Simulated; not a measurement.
# LuNi2, a composed functional: a self-consistent calculation at fixed positions

Program: an electronic-structure code (development build), plane waves with its own PAW datasets. The cell is a known structure type with other elements put in, then strained and with its atoms displaced. It was generated, and needn't be a real material.

## Input

Lengths are in Å, energies in eV and positions fractional. Keys for the starting density, mixing and convergence are left out.

```yaml
crystal:
  lattice:
    - [1.852716, 3.452788, 0.054301]
    - [-1.863721, 3.459142, 0.039947]
    - [0.01396, 0.052918, 3.633814]
  atoms:
    - { symbol: Lu, position: [0.985307, 0.043051, 0.973702] }
    - { symbol: Ni, position: [0.401676, 0.269802, 0.510259] }
    - { symbol: Ni, position: [0.638902, 0.672517, 0.55347] }
kpoints:
  mp_grid: { grid: [4, 4, 3], shift: [0, 0, 0] }
magnetization:
  spin_polarized: false
scf:
  occupations: { method: fermi_dirac }
hamiltonian:
  pseudopotentials: { kind: paw }
  xc:
    exchange: pbe
    correlation: pbe
    exx: { coeff: 0.253, omega: 0.284 }
basis:
  ecutwfc: 420
```

## Result

The hybrid ran on the mesh above. Its free energy and density were then corrected to a 6×6×5 mesh, by adding the change that a PBE run showed between the two meshes.

- Free energy: -26407.5872 eV per cell, -8802.5291 eV per atom (its zero depends on the PAW datasets)
- Valence electrons: 61
- k-points at the start of the run: 26
- Spin: not polarised

Electrons near each atom are the smooth valence density's integral over a sphere (radii in Å: Lu 1.40, Ni 1.38). The spheres may overlap, only waves up to 11 Å⁻¹ are summed, and the values aren't ionic charges.

| Atom | Electrons |
|---|---|
| Lu 1 | 23.03 |
| Ni 2 | 18.28 |
| Ni 3 | 18.32 |

Long-wave Fourier components of the smooth valence density, as its integral over the cell times exp(-iG·r), in electrons:

| h k l | d, Å | Re | Im |
|---|---|---|---|
| 0 0 1 | 3.633 | -10.1 | 9.02 |
| 1 1 0 | 3.455 | 5.91 | -3.96 |
| 0 1 0 | 3.278 | 8.97 | -6.38 |
| 1 0 0 | 3.268 | -2.87 | 4.35 |
| 1 1 1 | 2.539 | 28.8 | -2.20 |
| 1 1 -1 | 2.469 | 21.3 | -3.24 |
| 1 0 1 | 2.454 | 29.3 | -1.21 |
| 0 1 1 | 2.442 | 19.0 | -1.66 |
| 0 1 -1 | 2.426 | 23.1 | -2.40 |
| 1 0 -1 | 2.406 | 34.5 | 0.38 |
| 1 2 0 | 1.961 | 31.1 | -0.55 |
| 2 1 0 | 1.955 | 31.3 | -2.46 |
| 1 -1 0 | 1.858 | 27.1 | -1.11 |
| 0 0 2 | 1.816 | 27.7 | -3.61 |

This state isn't known to be the ground state.
